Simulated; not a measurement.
# Ga14Cs2, r2SCAN: a self-consistent calculation at fixed positions

Program: an electronic-structure code (development build), plane waves with its own PAW datasets. The cell is strained, with displaced atoms. It was generated, and needn't be a real material.

## Input

Lengths are in Å, energies in eV and positions fractional. Keys for the starting density, mixing and convergence are left out.

```yaml
crystal:
  lattice:
    - [6.568151, -0.010237, 0.003711]
    - [-3.292941, 5.678799, -0.049867]
    - [-3.281604, 1.815266, 9.597867]
  atoms:
    - { symbol: Ga, position: [0.45666, 0.538923, 0.379756] }
    - { symbol: Ga, position: [0.533072, 0.449885, 0.613315] }
    - { symbol: Ga, position: [0.222805, 0.788355, 0.227523] }
    - { symbol: Ga, position: [0.209747, 0.211362, 0.232464] }
    - { symbol: Ga, position: [0.793973, 0.777824, 0.237256] }
    - { symbol: Ga, position: [0.776311, 0.21804, 0.768591] }
    - { symbol: Ga, position: [0.204963, 0.21477, 0.774432] }
    - { symbol: Ga, position: [0.784053, 0.798204, 0.769988] }
    - { symbol: Ga, position: [0.81855, 0.187165, 0.050264] }
    - { symbol: Ga, position: [0.802057, 0.567396, 0.048276] }
    - { symbol: Ga, position: [0.432719, 0.17869, 0.039283] }
    - { symbol: Ga, position: [0.189047, 0.819421, 0.945021] }
    - { symbol: Ga, position: [0.562088, 0.7931, 0.953815] }
    - { symbol: Ga, position: [0.182937, 0.442111, 0.955047] }
    - { symbol: Cs, position: [0.810131, 0.196076, 0.419156] }
    - { symbol: Cs, position: [0.205448, 0.814603, 0.583021] }
kpoints:
  mp_grid: { grid: [3, 3, 2], shift: [0.0, 0.0, 0.0] }
magnetization:
  spin_polarized: false
scf:
  occupations: { method: gaussian, width: 0.0626 }
  lower_state_search: "off"
hamiltonian:
  pseudopotentials: { kind: paw }
  xc: r2scan
basis:
  ecutwfc: 500
```

## Result

- Free energy: -64437.0937 eV per cell, -4027.3184 eV per atom (its zero depends on the PAW datasets)
- Energy extrapolated to zero smearing: -64437.0895 eV per cell
- Valence electrons: 200
- k-points at the start of the run: 10
- Spin: not polarised

Electrons near each atom are the smooth valence density's integral over a sphere (radii in Å: Ga 1.40, Cs 1.40). The spheres may overlap, only waves up to 11 Å⁻¹ are summed, and the values aren't ionic charges.

| Atom | Electrons |
|---|---|
| Ga 1 | 12.21 |
| Ga 2 | 12.12 |
| Ga 3 | 11.95 |
| Ga 4 | 11.99 |
| Ga 5 | 11.97 |
| Ga 6 | 11.95 |
| Ga 7 | 12.02 |
| Ga 8 | 11.99 |
| Ga 9 | 12.30 |
| Ga 10 | 12.23 |
| Ga 11 | 12.27 |
| Ga 12 | 12.35 |
| Ga 13 | 12.28 |
| Ga 14 | 12.26 |
| Cs 15 | 6.74 |
| Cs 16 | 6.74 |

Long-wave Fourier components of the smooth valence density, as its integral over the cell times exp(-iG·r), in electrons:

| h k l | d, Å | Re | Im |
|---|---|---|---|
| 0 0 1 | 9.615 | 48.1 | 0.23 |
| 0 1 0 | 5.584 | -5.75 | 0.04 |
| 1 -1 -1 | 5.574 | -10.3 | 1.15 |
| 1 0 0 | 5.562 | -6.48 | -0.95 |
| 1 -1 0 | 5.312 | 20.9 | 0.29 |
| 1 0 -1 | 5.296 | 21.2 | 0.28 |
| 0 1 1 | 5.249 | 21.8 | 2.75 |
| 0 0 2 | 4.807 | -1.67 | 2.35 |
| 0 1 -1 | 4.496 | -0.68 | -0.20 |
| 1 -1 -2 | 4.447 | -2.82 | -2.54 |
| 1 0 1 | 4.444 | 0.93 | -1.16 |
| 1 -1 1 | 4.071 | -24.0 | -0.90 |
| 1 0 -2 | 4.061 | -28.1 | -0.76 |
| 0 1 2 | 4.011 | -27.6 | -0.57 |

This state isn't known to be the ground state.
